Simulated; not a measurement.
# Ga4CaBeO8, a composed functional: a self-consistent calculation at fixed positions

Program: an electronic-structure code (development build), plane waves with its own PAW datasets. The cell is a known structure type with other elements put in, then strained and with its atoms displaced. It was generated, and needn't be a real material.

## Input

Lengths are in Å, energies in eV and positions fractional. Keys for the starting density, mixing and convergence are left out.

```yaml
crystal:
  lattice:
    - [0.294809, 0.006838, 4.962964]
    - [4.060745, -4.350123, 2.711112]
    - [3.506026, 4.117165, -2.239652]
  atoms:
    - { symbol: Ga, position: [0.625962, 0.107842, 0.460716] }
    - { symbol: Ga, position: [0.278187, 0.88872, 0.54126] }
    - { symbol: Ga, position: [0.60798, 0.555195, 0.878839] }
    - { symbol: Ga, position: [0.291261, 0.463149, 0.125792] }
    - { symbol: Ca, position: [0.91088, 0.507681, 0.4771] }
    - { symbol: Be, position: [0.02514, 0.979623, 0.978375] }
    - { symbol: O, position: [0.252279, 0.132631, 0.469637] }
    - { symbol: O, position: [0.945729, 0.872459, 0.53826] }
    - { symbol: O, position: [0.268596, 0.534358, 0.870975] }
    - { symbol: O, position: [0.934765, 0.463267, 0.11118] }
    - { symbol: O, position: [0.433435, 0.655685, 0.343589] }
    - { symbol: O, position: [0.737298, 0.331746, 0.663691] }
    - { symbol: O, position: [0.61005, 0.16696, 0.21607] }
    - { symbol: O, position: [0.56526, 0.805411, 0.803114] }
kpoints:
  mp_grid: { grid: [4, 3, 4], shift: [0.5, 0.5, 0.5] }
magnetization:
  spin_polarized: false
scf:
  occupations: { method: gaussian, width: 0.0204 }
  lower_state_search: "off"
hamiltonian:
  pseudopotentials: { kind: paw }
  xc: { exchange: { b88: 0.44, rpbe: 0.56 }, correlation: lyp }
basis:
  ecutwfc: 420
```

## Result

- Free energy: -21630.7881 eV per cell, -1545.0563 eV per atom (its zero depends on the PAW datasets)
- Energy extrapolated to zero smearing: -21630.7881 eV per cell
- Valence electrons: 112
- k-points at the start of the run: 24
- Spin: not polarised

Electrons near each atom are the smooth valence density's integral over a sphere (radii in Å: Ga 1.40, Ca 1.40, Be 1.31, O 0.95). The spheres may overlap, only waves up to 11 Å⁻¹ are summed, and the values aren't ionic charges.

| Atom | Electrons |
|---|---|
| Ga 1 | 15.29 |
| Ga 2 | 15.13 |
| Ga 3 | 14.97 |
| Ga 4 | 14.48 |
| Ca 5 | 8.94 |
| Be 6 | 0.75 |
| O 7 | 5.89 |
| O 8 | 5.98 |
| O 9 | 5.97 |
| O 10 | 5.97 |
| O 11 | 5.97 |
| O 12 | 5.89 |
| O 13 | 5.94 |
| O 14 | 5.90 |

Long-wave Fourier components of the smooth valence density, as its integral over the cell times exp(-iG·r), in electrons:

| h k l | d, Å | Re | Im |
|---|---|---|---|
| 0 1 0 | 5.800 | -15.8 | 1.88 |
| 0 0 1 | 5.454 | -18.4 | -0.38 |
| 1 1 0 | 4.376 | 6.55 | -1.31 |
| 1 0 0 | 4.279 | -18.3 | -0.61 |
| 1 1 -1 | 4.247 | -18.1 | -2.02 |
| 0 1 -1 | 4.231 | -20.2 | 0.38 |
| 1 0 -1 | 3.913 | 2.56 | 0.36 |
| 0 1 1 | 3.757 | -43.2 | 1.74 |
| 1 2 -1 | 3.086 | -14.1 | -2.73 |
| 1 2 0 | 3.025 | 15.6 | 11.0 |
| 1 0 1 | 2.999 | -11.4 | -3.64 |
| 1 1 1 | 2.933 | 15.7 | 10.7 |
| 1 -1 0 | 2.930 | -12.0 | 0.45 |
| 0 2 0 | 2.900 | 21.6 | -3.34 |

This state isn't known to be the ground state.
